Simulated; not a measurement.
# P2ZrH2O6, r2SCAN: a self-consistent calculation at fixed positions

Program: an electronic-structure code (development build), plane waves with its own PAW datasets. The cell is disordered. It was generated, and needn't be a real material.

## Input

Lengths are in Å, energies in eV and positions fractional. Keys for the starting density, mixing and convergence are left out.

```yaml
crystal:
  lattice:
    - [5.222522, -0.830201, 0.92489]
    - [-0.564221, 5.344026, 0.336862]
    - [0.678129, 0.172652, 5.694411]
  atoms:
    - { symbol: P, position: [0.006008, 0.785651, 0.975088] }
    - { symbol: P, position: [0.112788, 0.184444, 0.603033] }
    - { symbol: Zr, position: [0.715851, 0.544002, 0.55461] }
    - { symbol: H, position: [0.3044, 0.538619, 0.343329] }
    - { symbol: H, position: [0.018296, 0.395034, 0.925087] }
    - { symbol: O, position: [0.269561, 0.770011, 0.562251] }
    - { symbol: O, position: [0.255184, 0.22339, 0.985865] }
    - { symbol: O, position: [0.482411, 0.990791, 0.768375] }
    - { symbol: O, position: [0.52615, 0.714577, 0.039069] }
    - { symbol: O, position: [0.660978, 0.374872, 0.071877] }
    - { symbol: O, position: [0.391269, 0.005374, 0.219071] }
kpoints:
  mp_grid: { grid: [4, 4, 4], shift: [0.0, 0.0, 0.5] }
magnetization:
  spin_polarized: false
scf:
  occupations: { method: fermi_dirac, width: 0.0209 }
  lower_state_search: "off"
hamiltonian:
  pseudopotentials: { kind: paw }
  xc: r2scan
basis:
  ecutwfc: 500
```

## Result

- Free energy: -9127.5438 eV per cell, -829.7767 eV per atom (its zero depends on the PAW datasets)
- Energy extrapolated to zero smearing: -9127.5377 eV per cell
- Valence electrons: 60
- k-points at the start of the run: 32
- Spin: not polarised

Electrons near each atom are the smooth valence density's integral over a sphere (radii in Å: P 1.39, Zr 1.40, H 0.66, O 0.95). The spheres may overlap, only waves up to 11 Å⁻¹ are summed, and the values aren't ionic charges.

| Atom | Electrons |
|---|---|
| P 1 | 3.80 |
| P 2 | 3.85 |
| Zr 3 | 9.32 |
| H 4 | 0.42 |
| H 5 | 0.44 |
| O 6 | 5.31 |
| O 7 | 5.27 |
| O 8 | 5.27 |
| O 9 | 5.24 |
| O 10 | 5.28 |
| O 11 | 5.18 |

Long-wave Fourier components of the smooth valence density, as the integral over the cell of the density times exp(-iG·r), in electrons:

| h k l | d, Å | Re | Im |
|---|---|---|---|
| 0 0 1 | 5.435 | 4.78 | 4.33 |
| 0 1 0 | 5.154 | -0.32 | 3.71 |
| 1 0 0 | 4.947 | -14.1 | -3.99 |
| 1 0 1 | 4.404 | -4.98 | 0.93 |
| 1 -1 0 | 4.203 | -2.13 | -11.8 |
| 0 1 1 | 4.079 | 2.36 | -5.06 |
| 1 -1 1 | 3.564 | 2.45 | 0.75 |
| 0 1 -1 | 3.473 | 4.86 | -6.85 |
| 1 0 -1 | 3.196 | -4.64 | -3.07 |
| 1 1 1 | 3.167 | -4.48 | 0.24 |
| 1 1 0 | 3.156 | -3.97 | -16.2 |
| 1 -1 -1 | 3.128 | 5.77 | 2.10 |
| 1 0 2 | 2.774 | 5.44 | 6.81 |
| 0 0 2 | 2.717 | 10.7 | -11.2 |

This state isn't known to be the ground state.
